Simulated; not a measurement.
# Ce2H2Ge2Sc2, PBE +U: a self-consistent calculation at fixed positions

Program: an electronic-structure code (development build), plane waves with its own PAW datasets. The cell is a known structure type with other elements put in, at an estimated volume. It was generated, and needn't be a real material.

## Input

Lengths are in Å, energies in eV and positions fractional. Keys for the starting density, mixing and convergence are left out.

```yaml
crystal:
  lattice:
    - [4.25118054, 0.0, 0.0]
    - [0.0, 4.25118054, 0.0]
    - [0.0, 0.0, 8.13932689]
  atoms:
    - { symbol: Ce, position: [0.25, 0.25, 0.6709], spin: 1.0 }
    - { symbol: Ce, position: [0.75, 0.75, 0.3291], spin: 1.0 }
    - { symbol: H, position: [0.25, 0.75, 0.5] }
    - { symbol: H, position: [0.75, 0.25, 0.5] }
    - { symbol: Ge, position: [0.25, 0.25, 0.1643] }
    - { symbol: Ge, position: [0.75, 0.75, 0.8357] }
    - { symbol: Sc, position: [0.75, 0.25, 0.0] }
    - { symbol: Sc, position: [0.25, 0.75, 0.0] }
kpoints:
  mp_grid: { grid: [4, 4, 3], shift: [0.0, 0.0, 0.0] }
magnetization:
  spin_polarized: true
scf:
  occupations: { method: fermi_dirac }
hamiltonian:
  pseudopotentials: { kind: paw }
  xc: pbe
  hubbard: { projectors: atomic, sites: [{ species: Ce, l: f, u_eff: 5.97 }] }
basis:
  ecutwfc: 420
```

## Result

- Free energy: -26046.4114 eV per cell, -3255.8014 eV per atom (its zero depends on the PAW datasets)
- Energy extrapolated to zero smearing: -26046.3376 eV per cell
- Valence electrons: 76
- k-points at the start of the run: 26 (the crystal's symmetry wasn't imposed)
- Spin: collinear
- Total spin moment of the cell: about 2.2 μB

Electrons near each atom are the smooth valence density's integral over a sphere (radii in Å: Ce 1.40, H 0.66, Ge 1.40, Sc 1.40). The spheres may overlap, only waves up to 11 Å⁻¹ are summed, and the values aren't ionic charges. The spin moments are the program's own, from other spheres that don't overlap.

| Atom | Electrons | Spin moment, μB |
|---|---|---|
| Ce 1 | 9.24 | 0.96 |
| Ce 2 | 9.24 | 0.96 |
| H 3 | 0.63 | 0.00 |
| H 4 | 0.63 | 0.00 |
| Ge 5 | 13.38 | -0.01 |
| Ge 6 | 13.38 | -0.01 |
| Sc 7 | 10.10 | 0.03 |
| Sc 8 | 10.10 | 0.01 |

Long-wave Fourier components of the smooth valence density, as the integral over the cell of the density times exp(-iG·r), in electrons:

| h k l | d, Å | Re | Im |
|---|---|---|---|
| 0 0 1 | 8.139 | 21.9 | 0.00 |
| 0 0 2 | 4.070 | -0.62 | 0.00 |
| 0 1 1 | 3.768 | -7.78 | 0.00 |
| 0 1 -1 | 3.768 | 7.78 | 0.00 |
| 1 0 1 | 3.768 | -7.78 | 0.00 |
| 1 0 -1 | 3.768 | 7.78 | 0.00 |
| 1 1 0 | 3.006 | -14.4 | 0.00 |
| 1 -1 0 | 3.006 | 14.4 | 0.00 |
| 0 1 2 | 2.940 | -24.3 | 0.00 |
| 0 1 -2 | 2.940 | 24.3 | 0.00 |
| 1 0 2 | 2.940 | -24.3 | 0.00 |
| 1 0 -2 | 2.940 | 24.3 | 0.00 |
| 1 1 1 | 2.820 | 4.85 | 0.00 |
| 1 1 -1 | 2.820 | 4.85 | 0.00 |

This state isn't known to be the ground state. An open f shell has many self-consistent states, and a run often ends in a higher one.
